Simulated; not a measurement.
# Ge6ZrMn6, PBEsol: a self-consistent calculation at fixed positions

Program: an electronic-structure code (development build), plane waves with its own PAW datasets. The cell is a known structure type with other elements put in, at an estimated volume. It was generated, and needn't be a real material.

## Input

Lengths are in Å, energies in eV and positions fractional. Keys for the starting density, mixing and convergence are left out.

```yaml
crystal:
  lattice:
    - [2.583064, 4.473993, 0.0]
    - [-2.583064, 4.473993, 0.0]
    - [0.0, 0.0, 7.970188]
  atoms:
    - { symbol: Ge, position: [0.3333, 0.3334, 0.0] }
    - { symbol: Ge, position: [0.6666, 0.6667, 0.0] }
    - { symbol: Ge, position: [0.0, 0.0, 0.3418] }
    - { symbol: Ge, position: [0.0, 0.0, 0.6582] }
    - { symbol: Zr, position: [0.0, 0.0, 0.0] }
    - { symbol: Mn, position: [0.5, 0.5, 0.2491] }
    - { symbol: Mn, position: [0.5, 0.0, 0.2491] }
    - { symbol: Mn, position: [0.0, 0.5, 0.2491] }
    - { symbol: Mn, position: [0.0, 0.5, 0.7509] }
    - { symbol: Mn, position: [0.5, 0.0, 0.7509] }
    - { symbol: Mn, position: [0.5, 0.5, 0.7509] }
    - { symbol: Ge, position: [0.3333, 0.3334, 0.5] }
    - { symbol: Ge, position: [0.6666, 0.6667, 0.5] }
kpoints:
  mp_grid: { grid: [4, 4, 3], shift: [0.0, 0.0, 0.5] }
magnetization:
  spin_polarized: false
scf:
  occupations: { method: gaussian, width: 0.0439 }
  lower_state_search: "off"
hamiltonian:
  pseudopotentials: { kind: paw }
  xc: pbesol
basis:
  ecutwfc: 420
```

## Result

- Free energy: -52864.7503 eV per cell, -4066.5193 eV per atom (its zero depends on the PAW datasets)
- Energy extrapolated to zero smearing: -52864.7397 eV per cell
- Valence electrons: 186
- k-points at the start of the run: 14
- Spin: not polarised

Electrons near each atom are the smooth valence density's integral over a sphere (radii in Å: Ge 1.40, Zr 1.40, Mn 1.40). The spheres may overlap, only waves up to 11 Å⁻¹ are summed, and the values aren't ionic charges.

| Atom | Electrons |
|---|---|
| Ge 1 | 13.38 |
| Ge 2 | 13.38 |
| Ge 3 | 13.09 |
| Ge 4 | 13.09 |
| Zr 5 | 9.99 |
| Mn 6 | 14.93 |
| Mn 7 | 14.93 |
| Mn 8 | 14.93 |
| Mn 9 | 14.93 |
| Mn 10 | 14.93 |
| Mn 11 | 14.93 |
| Ge 12 | 13.20 |
| Ge 13 | 13.20 |

Long-wave Fourier components of the smooth valence density, as its integral over the cell times exp(-iG·r), in electrons:

| h k l | d, Å | Re | Im |
|---|---|---|---|
| 0 0 1 | 7.970 | -3.16 | 0.00 |
| 0 1 0 | 4.474 | -16.8 | 0.01 |
| 1 0 0 | 4.474 | -16.8 | -0.01 |
| 1 1 0 | 4.474 | -16.7 | 0.00 |
| 0 0 2 | 3.985 | -29.2 | 0.00 |
| 0 1 1 | 3.901 | -4.53 | 0.00 |
| 0 1 -1 | 3.901 | -4.53 | 0.00 |
| 1 0 1 | 3.901 | -4.53 | 0.00 |
| 1 0 -1 | 3.901 | -4.53 | 0.00 |
| 1 1 1 | 3.901 | -4.53 | 0.00 |
| 1 1 -1 | 3.901 | -4.53 | 0.00 |
| 0 1 2 | 2.976 | -0.45 | 0.01 |
| 0 1 -2 | 2.976 | -0.45 | 0.01 |
| 1 0 2 | 2.976 | -0.45 | -0.01 |

This state isn't known to be the ground state.
